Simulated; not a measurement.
# HBr, a composed functional: a self-consistent calculation at fixed positions

Program: an electronic-structure code (development build), plane waves with its own PAW datasets. The cell is a known structure type with other elements put in, at an estimated volume. It was generated, and needn't be a real material.

## Input

Lengths are in Å, energies in eV and positions fractional. Keys for the starting density, mixing and convergence are left out.

```yaml
crystal:
  lattice:
    - [0.0, 2.869672, 2.869672]
    - [2.869672, 0.0, 2.869672]
    - [2.869672, 2.869672, 0.0]
  atoms:
    - { symbol: H, position: [0.0, 0.0, 0.0] }
    - { symbol: Br, position: [0.5, 0.5, 0.5] }
kpoints:
  mp_grid: { grid: [5, 5, 5], shift: [0.0, 0.0, 0.0] }
magnetization:
  spin_polarized: false
scf:
  occupations: { method: fermi_dirac, width: 0.0401 }
  lower_state_search: "off"
hamiltonian:
  pseudopotentials: { kind: paw }
  xc: { exchange: rpbe, correlation: pbe }
basis:
  ecutwfc: 420
```

## Result

- Free energy: -2802.9756 eV per cell, -1401.4878 eV per atom (its zero depends on the PAW datasets)
- Energy extrapolated to zero smearing: -2802.9700 eV per cell
- Valence electrons: 8
- k-points at the start of the run: 10
- Spin: not polarised

Electrons near each atom are the smooth valence density's integral over a sphere (radii in Å: H 0.66, Br 1.40). The spheres may overlap, only waves up to 11 Å⁻¹ are summed, and the values aren't ionic charges.

| Atom | Electrons |
|---|---|
| H 1 | 0.35 |
| Br 2 | 5.78 |

Long-wave Fourier components of the smooth valence density, as its integral over the cell times exp(-iG·r), in electrons:

| h k l | d, Å | Re | Im |
|---|---|---|---|
| 0 1 0 | 3.314 | -2.77 | 0.00 |
| 1 0 0 | 3.314 | -2.77 | 0.00 |
| 0 0 1 | 3.314 | -2.77 | 0.00 |
| 1 1 1 | 3.314 | -2.77 | 0.00 |
| 0 1 1 | 2.870 | 2.99 | 0.00 |
| 1 0 1 | 2.870 | 2.99 | 0.00 |
| 1 1 0 | 2.870 | 2.99 | 0.00 |
| 0 1 -1 | 2.029 | 1.07 | 0.00 |
| 1 0 -1 | 2.029 | 1.07 | 0.00 |
| 1 1 2 | 2.029 | 1.07 | 0.00 |
| 1 2 1 | 2.029 | 1.07 | 0.00 |
| 1 -1 0 | 2.029 | 1.07 | 0.00 |
| 2 1 1 | 2.029 | 1.07 | 0.00 |
| 0 1 2 | 1.730 | -0.05 | 0.00 |

This state isn't known to be the ground state.
